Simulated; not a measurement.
# ClLuO4Bi2, a composed functional: a self-consistent calculation at fixed positions

Program: an electronic-structure code (development build), plane waves with its own PAW datasets. The cell is a known structure type with other elements put in, at an estimated volume, with no exact symmetry. It was generated, and needn't be a real material.

## Input

Lengths are in Å, energies in eV and positions fractional. Keys for the starting density, mixing and convergence are left out.

```yaml
crystal:
  lattice:
    - [3.92645731, 0.00690885, 0.00282961]
    - [0.00690885, 3.95314616, 0.0008708]
    - [0.00655326, 0.0020174, 9.11982298]
  atoms:
    - { symbol: Cl, position: [0.005289, 0.937079, 0.487842] }
    - { symbol: Lu, position: [0.016239, 0.997164, 0.013488] }
    - { symbol: O, position: [0.497036, 0.015202, 0.852453] }
    - { symbol: O, position: [0.091398, 0.516866, 0.862156] }
    - { symbol: O, position: [0.576587, 0.974712, 0.146659] }
    - { symbol: O, position: [0.992866, 0.502367, 0.14292] }
    - { symbol: Bi, position: [0.536701, 0.540266, 0.732287] }
    - { symbol: Bi, position: [0.473257, 0.47113, 0.284908] }
kpoints:
  mp_grid: { grid: [3, 3, 1], shift: [0, 0, 0] }
magnetization:
  spin_polarized: false
scf:
  occupations: { method: fermi_dirac }
hamiltonian:
  pseudopotentials: { kind: paw }
  xc: { exchange: pbe, correlation: pbe, exx: { coeff: 0.196 } }
basis:
  ecutwfc: 420
```

## Result

The hybrid ran on the mesh above. Its free energy and density were then corrected to a 5×5×2 mesh, by adding the change that a PBE run showed between the two meshes.

- Free energy: -42878.6594 eV per cell, -5359.8324 eV per atom (its zero depends on the PAW datasets)
- Valence electrons: 86
- k-points at the start of the run: 5
- Spin: not polarised

Electrons near each atom are the smooth valence density's integral over a sphere (radii in Å: Cl 1.28, Lu 1.40, O 0.95, Bi 1.40). The spheres may overlap, only waves up to 11 Å⁻¹ are summed, and the values aren't ionic charges.

| Atom | Electrons |
|---|---|
| Cl 1 | 6.20 |
| Lu 2 | 22.91 |
| O 3 | 5.68 |
| O 4 | 5.69 |
| O 5 | 5.69 |
| O 6 | 5.68 |
| Bi 7 | 12.70 |
| Bi 8 | 12.52 |

Long-wave Fourier components of the smooth valence density, as its integral over the cell times exp(-iG·r), in electrons:

| h k l | d, Å | Re | Im |
|---|---|---|---|
| 0 0 1 | 9.120 | 27.1 | -2.32 |
| 0 0 2 | 4.560 | 0.18 | -0.43 |
| 0 1 0 | 3.953 | 4.75 | 3.84 |
| 1 0 0 | 3.926 | 4.77 | -1.80 |
| 0 1 1 | 3.628 | 14.4 | -2.47 |
| 0 1 -1 | 3.627 | 20.6 | 1.10 |
| 1 0 1 | 3.608 | 17.9 | -5.18 |
| 1 0 -1 | 3.604 | 17.1 | 1.16 |
| 0 0 3 | 3.040 | 4.15 | -6.12 |
| 0 1 2 | 2.988 | 35.3 | -3.08 |
| 0 1 -2 | 2.986 | 32.1 | 4.82 |
| 1 0 2 | 2.978 | 40.7 | -7.67 |
| 1 0 -2 | 2.973 | 29.7 | 2.35 |
| 1 1 0 | 2.791 | 16.5 | 3.16 |

This state isn't known to be the ground state.
